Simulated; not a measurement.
# As2I6, a composed functional: a self-consistent calculation at fixed positions

Program: an electronic-structure code (development build), plane waves with its own PAW datasets. The cell matches entry 9008098 of the Crystallography Open Database, at 0.977 times its volume per atom.

## Input

Lengths are in Å, energies in eV and positions fractional. Keys for the starting density, mixing and convergence are left out.

```yaml
crystal:
  lattice:
    - [3.11831, -2.464303, -5.94838]
    - [-0.000228, 3.974502, -5.94838]
    - [5.087801, 6.438805, 0.0]
  atoms:
    - { symbol: As, position: [0.1985, 0.603, 0.5955] }
    - { symbol: As, position: [0.8015, 0.397, 0.4045] }
    - { symbol: I, position: [0.4307, 0.8204, 0.2466] }
    - { symbol: I, position: [0.7489, 0.1841, 0.2466] }
    - { symbol: I, position: [0.067, 0.5023, 0.2466] }
    - { symbol: I, position: [0.5693, 0.1796, 0.7534] }
    - { symbol: I, position: [0.2511, 0.8159, 0.7534] }
    - { symbol: I, position: [0.933, 0.4977, 0.7534] }
kpoints:
  mp_grid: { grid: [3, 4, 3], shift: [0.0, 0.5, 0.5] }
magnetization:
  spin_polarized: false
scf:
  occupations: { method: fermi_dirac }
  lower_state_search: "off"
hamiltonian:
  pseudopotentials: { kind: paw }
  xc: { exchange: { pbe: 0.29, rpbe: 0.71 }, correlation: lyp }
basis:
  ecutwfc: 420
```

## Result

- Free energy: -54812.8024 eV per cell, -6851.6003 eV per atom (its zero depends on the PAW datasets)
- Energy extrapolated to zero smearing: -54812.8024 eV per cell
- Valence electrons: 132
- k-points at the start of the run: 18
- Spin: not polarised

Electrons near each atom are the smooth valence density's integral over a sphere (radii in Å: As 1.40, I 1.40). The spheres may overlap, only waves up to 11 Å⁻¹ are summed, and the values aren't ionic charges.

| Atom | Electrons |
|---|---|
| As 1 | 13.95 |
| As 2 | 13.95 |
| I 3 | 15.11 |
| I 4 | 15.11 |
| I 5 | 15.11 |
| I 6 | 15.11 |
| I 7 | 15.11 |
| I 8 | 15.11 |

Long-wave Fourier components of the smooth valence density, as its integral over the cell times exp(-iG·r), in electrons:

| h k l | d, Å | Re | Im |
|---|---|---|---|
| 0 0 1 | 7.091 | -20.6 | 0.00 |
| 1 0 0 | 5.949 | 8.31 | 0.00 |
| 0 1 1 | 5.949 | 8.31 | 0.00 |
| 1 1 0 | 5.948 | 8.31 | 0.00 |
| 0 1 0 | 5.354 | -25.2 | 0.00 |
| 1 0 -1 | 5.354 | -25.2 | 0.00 |
| 1 1 1 | 5.354 | -25.2 | 0.00 |
| 1 0 1 | 4.035 | 10.5 | 0.00 |
| 0 1 2 | 4.035 | 10.5 | 0.00 |
| 1 1 -1 | 4.035 | 10.5 | 0.00 |
| 1 -1 -1 | 3.577 | -12.3 | 0.00 |
| 1 2 1 | 3.577 | -12.3 | 0.00 |
| 2 1 0 | 3.577 | -12.3 | 0.00 |
| 0 0 2 | 3.546 | -60.7 | 0.00 |

This state isn't known to be the ground state.
